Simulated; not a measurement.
# Cs2InAgAu6, revPBE: a self-consistent calculation at fixed positions

Program: an electronic-structure code (development build), plane waves with its own PAW datasets. The cell is a known structure type with other elements put in, at an estimated volume. It was generated, and needn't be a real material.

## Input

Lengths are in Å, energies in eV and positions fractional. Keys for the starting density, mixing and convergence are left out.

```yaml
crystal:
  lattice:
    - [0.0, 4.940194, 4.940194]
    - [4.940194, 0.0, 4.940194]
    - [4.940194, 4.940194, 0.0]
  atoms:
    - { symbol: Cs, position: [0.25, 0.25, 0.25] }
    - { symbol: Cs, position: [0.75, 0.75, 0.75] }
    - { symbol: In, position: [0.0, 0.0, 0.0] }
    - { symbol: Ag, position: [0.5, 0.5, 0.5] }
    - { symbol: Au, position: [0.76021, 0.23979, 0.23979] }
    - { symbol: Au, position: [0.23979, 0.76021, 0.23979] }
    - { symbol: Au, position: [0.23979, 0.76021, 0.76021] }
    - { symbol: Au, position: [0.76021, 0.23979, 0.76021] }
    - { symbol: Au, position: [0.23979, 0.23979, 0.76021] }
    - { symbol: Au, position: [0.76021, 0.76021, 0.23979] }
kpoints:
  mp_grid: { grid: [3, 3, 3], shift: [0.0, 0.0, 0.0] }
magnetization:
  spin_polarized: false
scf:
  occupations: { method: fermi_dirac }
  lower_state_search: "off"
hamiltonian:
  pseudopotentials: { kind: paw }
  xc: revpbe
basis:
  ecutwfc: 420
```

## Result

- Free energy: -103507.3601 eV per cell, -10350.7360 eV per atom (its zero depends on the PAW datasets)
- Energy extrapolated to zero smearing: -103507.3208 eV per cell
- Valence electrons: 164
- k-points at the start of the run: 4
- Spin: not polarised

Electrons near each atom are the smooth valence density's integral over a sphere (radii in Å: Cs 1.40, In 1.40, Ag 1.40, Au 1.40). The spheres may overlap, only waves up to 11 Å⁻¹ are summed, and the values aren't ionic charges.

| Atom | Electrons |
|---|---|
| Cs 1 | 6.73 |
| Cs 2 | 6.73 |
| In 3 | 12.67 |
| Ag 4 | 18.44 |
| Au 5 | 17.97 |
| Au 6 | 17.97 |
| Au 7 | 17.97 |
| Au 8 | 17.97 |
| Au 9 | 17.97 |
| Au 10 | 17.97 |

Long-wave Fourier components of the smooth valence density, as its integral over the cell times exp(-iG·r), in electrons:

| h k l | d, Å | Re | Im |
|---|---|---|---|
| 0 0 1 | 5.704 | 0.50 | 0.00 |
| 0 1 0 | 5.704 | 0.50 | 0.00 |
| 1 0 0 | 5.704 | 0.50 | 0.00 |
| 1 1 1 | 5.704 | 0.50 | 0.00 |
| 0 1 1 | 4.940 | 46.6 | 0.00 |
| 1 0 1 | 4.940 | 46.6 | 0.00 |
| 1 1 0 | 4.940 | 46.6 | 0.00 |
| 0 1 -1 | 3.493 | 4.15 | 0.00 |
| 1 0 -1 | 3.493 | 4.15 | 0.00 |
| 1 1 2 | 3.493 | 4.15 | 0.00 |
| 1 2 1 | 3.493 | 4.15 | 0.00 |
| 1 -1 0 | 3.493 | 4.15 | 0.00 |
| 2 1 1 | 3.493 | 4.15 | 0.00 |
| 0 1 2 | 2.979 | -6.54 | 0.00 |

This state isn't known to be the ground state.
